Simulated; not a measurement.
# Ge2Ti2Ni2, r2SCAN: a self-consistent calculation at fixed positions

Program: an electronic-structure code (development build), plane waves with its own PAW datasets. The cell is disordered. It was generated, and needn't be a real material.

## Input

Lengths are in Å, energies in eV and positions fractional. Keys for the starting density, mixing and convergence are left out.

```yaml
crystal:
  lattice:
    - [3.805062, 0.520943, 1.442374]
    - [0.692072, 5.031423, 0.613056]
    - [-3.160613, -0.012284, 3.795674]
  atoms:
    - { symbol: Ge, position: [0.545836, 0.628039, 0.94224] }
    - { symbol: Ge, position: [0.195615, 0.145721, 0.270533] }
    - { symbol: Ti, position: [0.624246, 0.104352, 0.876558] }
    - { symbol: Ti, position: [0.904916, 0.445228, 0.602359] }
    - { symbol: Ni, position: [0.833287, 0.950433, 0.441062] }
    - { symbol: Ni, position: [0.177541, 0.610481, 0.225104] }
kpoints:
  mp_grid: { grid: [5, 4, 4], shift: [0.0, 0.0, 0.5] }
magnetization:
  spin_polarized: false
scf:
  occupations: { method: fermi_dirac }
  lower_state_search: "off"
hamiltonian:
  pseudopotentials: { kind: paw }
  xc: r2scan
basis:
  ecutwfc: 500
```

## Result

- Free energy: -25305.6829 eV per cell, -4217.6138 eV per atom (its zero depends on the PAW datasets)
- Energy extrapolated to zero smearing: -25305.5923 eV per cell
- Valence electrons: 88
- k-points at the start of the run: 40
- Spin: not polarised

Electrons near each atom are the smooth valence density's integral over a sphere (radii in Å: Ge 1.40, Ti 1.40, Ni 1.38). The spheres may overlap, only waves up to 11 Å⁻¹ are summed, and the values aren't ionic charges.

| Atom | Electrons |
|---|---|
| Ge 1 | 13.16 |
| Ge 2 | 13.28 |
| Ti 3 | 10.94 |
| Ti 4 | 10.90 |
| Ni 5 | 17.85 |
| Ni 6 | 17.77 |

Long-wave Fourier components of the smooth valence density, as the integral over the cell of the density times exp(-iG·r), in electrons:

| h k l | d, Å | Re | Im |
|---|---|---|---|
| 0 1 0 | 4.863 | 0.53 | 5.17 |
| 0 0 1 | 4.646 | -3.69 | -16.6 |
| 1 0 0 | 3.690 | 8.22 | 3.09 |
| 0 1 1 | 3.557 | -6.61 | 1.16 |
| 1 0 -1 | 3.532 | 0.85 | 6.83 |
| 1 1 0 | 3.510 | -0.23 | 11.8 |
| 1 1 -1 | 3.204 | -6.04 | -6.92 |
| 0 1 -1 | 3.192 | -16.2 | 6.72 |
| 1 -1 -1 | 2.604 | -8.33 | 4.88 |
| 1 -1 0 | 2.580 | 1.53 | 14.5 |
| 1 1 1 | 2.520 | 15.4 | -7.79 |
| 1 0 1 | 2.505 | -41.4 | -21.5 |
| 0 2 0 | 2.432 | 15.7 | -23.5 |
| 1 2 0 | 2.401 | -11.9 | 22.7 |

This state isn't known to be the ground state. Spin polarisation was switched off, and a magnetic state may lie much lower.
